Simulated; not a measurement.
# Pb2HgSe4, BLYP: a self-consistent calculation at fixed positions

Program: an electronic-structure code (development build), plane waves with its own PAW datasets. The cell is a known structure type with other elements put in, at an estimated volume. It was generated, and needn't be a real material.

## Input

Lengths are in Å, energies in eV and positions fractional. Keys for the starting density, mixing and convergence are left out.

```yaml
crystal:
  lattice:
    - [0.0, 6.19348, 0.0]
    - [6.19348, 0.0, 0.0]
    - [3.09674, 3.09674, -5.826732]
  atoms:
    - { symbol: Pb, position: [0.75, 0.25, 0.5] }
    - { symbol: Hg, position: [0.0, 0.0, 0.0] }
    - { symbol: Se, position: [0.403, 0.413, 0.724] }
    - { symbol: Se, position: [0.587, 0.127, 0.276] }
    - { symbol: Se, position: [0.873, 0.863, 0.724] }
    - { symbol: Se, position: [0.137, 0.597, 0.276] }
    - { symbol: Pb, position: [0.5, 0.5, 0.0] }
kpoints:
  mp_grid: { grid: [4, 4, 3], shift: [0.0, 0.0, 0.5] }
magnetization:
  spin_polarized: false
scf:
  occupations: { method: fermi_dirac }
  lower_state_search: "off"
hamiltonian:
  pseudopotentials: { kind: paw }
  xc: blyp
basis:
  ecutwfc: 420
```

## Result

- Free energy: -59630.4367 eV per cell, -8518.6338 eV per atom (its zero depends on the PAW datasets)
- Energy extrapolated to zero smearing: -59630.3727 eV per cell
- Valence electrons: 112
- k-points at the start of the run: 26
- Spin: not polarised

Electrons near each atom are the smooth valence density's integral over a sphere (radii in Å: Pb 1.40, Hg 1.40, Se 1.40). The spheres may overlap, only waves up to 11 Å⁻¹ are summed, and the values aren't ionic charges.

| Atom | Electrons |
|---|---|
| Pb 1 | 12.22 |
| Hg 2 | 18.46 |
| Se 3 | 15.04 |
| Se 4 | 15.04 |
| Se 5 | 15.04 |
| Se 6 | 15.04 |
| Pb 7 | 12.22 |

Long-wave Fourier components of the smooth valence density, as its integral over the cell times exp(-iG·r), in electrons:

| h k l | d, Å | Re | Im |
|---|---|---|---|
| 0 0 1 | 5.827 | 8.06 | 0.00 |
| 0 1 0 | 5.469 | 1.37 | -9.76 |
| 1 0 0 | 5.469 | 1.37 | 9.76 |
| 0 1 1 | 5.469 | 1.37 | 9.76 |
| 1 0 1 | 5.469 | 1.37 | -9.76 |
| 1 1 1 | 4.380 | 16.4 | 0.00 |
| 1 -1 0 | 4.380 | 16.4 | 0.00 |
| 1 1 0 | 3.501 | 31.1 | 46.4 |
| 1 1 2 | 3.501 | 31.1 | -46.4 |
| 1 -1 1 | 3.501 | 31.1 | 46.4 |
| 1 -1 -1 | 3.501 | 31.1 | -46.4 |
| 0 1 2 | 3.291 | 10.2 | -8.76 |
| 0 1 -1 | 3.291 | 10.2 | 8.76 |
| 1 0 2 | 3.291 | 10.2 | 8.76 |

This state isn't known to be the ground state.
